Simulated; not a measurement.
# Nd4Ni2InGe4, r2SCAN: a self-consistent calculation at fixed positions

Program: an electronic-structure code (development build), plane waves with its own PAW datasets. The cell is a known structure type with other elements put in, at an estimated volume. It was generated, and needn't be a real material.

## Input

Lengths are in Å, energies in eV and positions fractional. Keys for the starting density, mixing and convergence are left out.

```yaml
crystal:
  lattice:
    - [0.0, 4.351398, 0.0]
    - [7.995661, -2.175699, 0.0]
    - [2.194636, 0.0, -6.947426]
  atoms:
    - { symbol: Nd, position: [0.34577, 0.69154, 0.94263] }
    - { symbol: Nd, position: [0.65423, 0.30846, 0.05737] }
    - { symbol: Nd, position: [0.5891, 0.1782, 0.62048] }
    - { symbol: Nd, position: [0.4109, 0.8218, 0.37952] }
    - { symbol: Ni, position: [0.21787, 0.43574, 0.3752] }
    - { symbol: Ni, position: [0.78213, 0.56426, 0.6248] }
    - { symbol: In, position: [0.0, 0.0, 0.0] }
    - { symbol: Ge, position: [0.06687, 0.13374, 0.34539] }
    - { symbol: Ge, position: [0.93313, 0.86626, 0.65461] }
    - { symbol: Ge, position: [0.21158, 0.42316, 0.71979] }
    - { symbol: Ge, position: [0.78842, 0.57684, 0.28021] }
kpoints:
  mp_grid: { grid: [4, 3, 3], shift: [0.5, 0.0, 0.5] }
magnetization:
  spin_polarized: false
scf:
  occupations: { method: fermi_dirac, width: 0.0314 }
  lower_state_search: standard
hamiltonian:
  pseudopotentials: { kind: paw }
  xc: r2scan
basis:
  ecutwfc: 500
```

## Result

- Free energy: -63891.4439 eV per cell, -5808.3131 eV per atom (its zero depends on the PAW datasets)
- Energy extrapolated to zero smearing: -63891.3162 eV per cell
- Valence electrons: 161
- k-points at the start of the run: 18
- Spin: not polarised

Electrons near each atom are the smooth valence density's integral over a sphere (radii in Å: Nd 1.40, Ni 1.38, In 1.40, Ge 1.40). The spheres may overlap, only waves up to 11 Å⁻¹ are summed, and the values aren't ionic charges.

| Atom | Electrons |
|---|---|
| Nd 1 | 11.53 |
| Nd 2 | 11.53 |
| Nd 3 | 11.55 |
| Nd 4 | 11.55 |
| Ni 5 | 17.71 |
| Ni 6 | 17.71 |
| In 7 | 11.46 |
| Ge 8 | 13.09 |
| Ge 9 | 13.09 |
| Ge 10 | 13.09 |
| Ge 11 | 13.09 |

Long-wave Fourier components of the smooth valence density, as its integral over the cell times exp(-iG·r), in electrons:

| h k l | d, Å | Re | Im |
|---|---|---|---|
| 0 1 0 | 7.624 | -23.7 | 0.00 |
| 0 0 1 | 6.947 | -27.1 | 0.00 |
| 0 1 1 | 6.137 | 6.13 | 0.00 |
| 0 1 -1 | 4.504 | 20.1 | 0.00 |
| 1 0 0 | 4.184 | 16.3 | 0.00 |
| 1 -1 0 | 4.184 | 16.3 | 0.00 |
| 0 2 1 | 3.870 | -18.1 | 0.00 |
| 0 2 0 | 3.812 | 17.0 | 0.00 |
| 1 0 1 | 3.723 | -14.5 | 0.00 |
| 1 -1 -1 | 3.723 | -14.5 | 0.00 |
| 0 1 2 | 3.596 | 15.9 | 0.00 |
| 0 0 2 | 3.474 | -6.19 | 0.00 |
| 1 0 -1 | 3.460 | 2.28 | 0.00 |
| 1 -1 1 | 3.460 | 2.28 | 0.00 |

This state isn't known to be the ground state.
